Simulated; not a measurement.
# C3H8, RPBE: a self-consistent calculation at fixed positions

Program: an electronic-structure code (development build), plane waves with its own PAW datasets. The system is an isolated atom, molecule or cluster in a periodic box.

## Input

Lengths are in Å, energies in eV and positions fractional. Keys for the starting density, mixing and convergence are left out.

```yaml
crystal:
  lattice:
    - [12.557064, 0.0, 0.0]
    - [0.0, 12.238927, 0.0]
    - [0.0, 0.0, 11.865975]
  atoms:
    - { symbol: C, position: [0.426310711, 0.542101741, 0.532333362] }
    - { symbol: C, position: [0.533670443, 0.541798978, 0.478256909] }
    - { symbol: C, position: [0.575712584, 0.424223483, 0.465791299] }
    - { symbol: H, position: [0.40931252, 0.62410325, 0.556100756] }
    - { symbol: H, position: [0.36637329, 0.508679295, 0.480893986] }
    - { symbol: H, position: [0.431487986, 0.497879338, 0.612288699] }
    - { symbol: H, position: [0.526395433, 0.577087803, 0.387711301] }
    - { symbol: H, position: [0.592186589, 0.58904453, 0.524993674] }
    - { symbol: H, position: [0.603167227, 0.395369575, 0.539523324] }
    - { symbol: H, position: [0.509188373, 0.37589675, 0.436158924] }
    - { symbol: H, position: [0.63362671, 0.41915916, 0.399925246] }
kpoints:
  mp_grid: { grid: [1, 1, 1], shift: [0.0, 0.0, 0.0] }
magnetization:
  spin_polarized: false
scf:
  occupations: { method: fermi_dirac }
  lower_state_search: "off"
hamiltonian:
  pseudopotentials: { kind: paw }
  xc: rpbe
basis:
  ecutwfc: 420
```

## Result

- Free energy: -886.7159 eV per cell, -80.6105 eV per atom (its zero depends on the PAW datasets)
- Energy extrapolated to zero smearing: -886.7159 eV per cell
- Valence electrons: 20
- k-points at the start of the run: 1
- Spin: not polarised

Electrons near each atom are the smooth valence density's integral over a sphere (radii in Å: C 1.06, H 0.66). The spheres may overlap, only waves up to 11 Å⁻¹ are summed, and the values aren't ionic charges.

| Atom | Electrons |
|---|---|
| C 1 | 4.75 |
| C 2 | 4.62 |
| C 3 | 4.76 |
| H 4 | 0.92 |
| H 5 | 0.93 |
| H 6 | 0.88 |
| H 7 | 0.81 |
| H 8 | 0.90 |
| H 9 | 1.00 |
| H 10 | 0.90 |
| H 11 | 0.91 |

Long-wave Fourier components of the smooth valence density, as its integral over the cell times exp(-iG·r), in electrons:

| h k l | d, Å | Re | Im |
|---|---|---|---|
| 1 0 0 | 12.557 | -17.2 | 1.27 |
| 0 1 0 | 12.239 | -17.6 | 0.18 |
| 0 0 1 | 11.866 | -18.3 | -0.92 |
| 1 1 0 | 8.764 | 17.0 | -1.19 |
| 1 -1 0 | 8.764 | 13.3 | -0.59 |
| 1 0 1 | 8.624 | 17.3 | -0.33 |
| 1 0 -1 | 8.624 | 14.3 | -1.97 |
| 0 1 1 | 8.519 | 15.3 | 0.53 |
| 0 1 -1 | 8.519 | 16.9 | -0.91 |
| 1 1 1 | 7.050 | -16.3 | 0.39 |
| 1 1 -1 | 7.050 | -14.9 | 1.79 |
| 1 -1 1 | 7.050 | -14.2 | -0.05 |
| 1 -1 -1 | 7.050 | -10.3 | 1.10 |
| 2 0 0 | 6.279 | 10.6 | -2.11 |

This state isn't known to be the ground state.
